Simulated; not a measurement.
# Mn2VGa, PBE: a self-consistent calculation at fixed positions

Program: an electronic-structure code (development build), plane waves with its own PAW datasets. The cell is strained, with displaced atoms. It was generated, and needn't be a real material.

## Input

Lengths are in Å, energies in eV and positions fractional. Keys for the starting density, mixing and convergence are left out.

```yaml
crystal:
  lattice:
    - [0.089486, 2.982478, 2.90143]
    - [3.004928, -0.052644, 3.04356]
    - [3.049754, 3.169435, -0.097471]
  atoms:
    - { symbol: Mn, position: [0.298519, 0.207322, 0.217366] }
    - { symbol: Mn, position: [0.777124, 0.776006, 0.770503] }
    - { symbol: V, position: [0.539881, 0.511657, 0.502319] }
    - { symbol: Ga, position: [0.978109, 0.98608, 0.991098] }
kpoints:
  mp_grid: { grid: [5, 5, 5], shift: [0.5, 0.5, 0.0] }
magnetization:
  spin_polarized: false
scf:
  occupations: { method: fermi_dirac }
  lower_state_search: "off"
hamiltonian:
  pseudopotentials: { kind: paw }
  xc: pbe
basis:
  ecutwfc: 420
```

## Result

- Free energy: -14492.2310 eV per cell, -3623.0577 eV per atom (its zero depends on the PAW datasets)
- Energy extrapolated to zero smearing: -14492.1433 eV per cell
- Valence electrons: 56
- k-points at the start of the run: 63
- Spin: not polarised

Electrons near each atom are the smooth valence density's integral over a sphere (radii in Å: Mn 1.40, V 1.40, Ga 1.40). The spheres may overlap, only waves up to 11 Å⁻¹ are summed, and the values aren't ionic charges.

| Atom | Electrons |
|---|---|
| Mn 1 | 14.69 |
| Mn 2 | 14.72 |
| V 3 | 12.24 |
| Ga 4 | 12.53 |

Long-wave Fourier components of the smooth valence density, as the integral over the cell of the density times exp(-iG·r), in electrons:

| h k l | d, Å | Re | Im |
|---|---|---|---|
| 0 0 1 | 3.625 | 4.44 | 0.85 |
| 0 1 0 | 3.557 | 5.54 | 1.82 |
| 1 1 1 | 3.479 | -6.28 | 6.86 |
| 1 0 0 | 3.344 | -0.61 | 3.91 |
| 1 0 1 | 3.093 | -3.44 | 3.78 |
| 1 1 0 | 3.014 | -3.52 | 3.22 |
| 0 1 1 | 2.980 | -1.95 | -1.18 |
| 0 1 -1 | 2.249 | 30.6 | 0.10 |
| 1 1 2 | 2.196 | 27.3 | -1.30 |
| 1 2 1 | 2.138 | 26.0 | -1.11 |
| 1 0 -1 | 2.101 | 27.5 | -4.94 |
| 1 -1 0 | 2.099 | 27.3 | -4.96 |
| 2 1 1 | 2.078 | 25.3 | -6.02 |
| 1 0 2 | 1.918 | -2.38 | 3.77 |

This state isn't known to be the ground state. Spin polarisation was switched off, and a magnetic state may lie much lower.
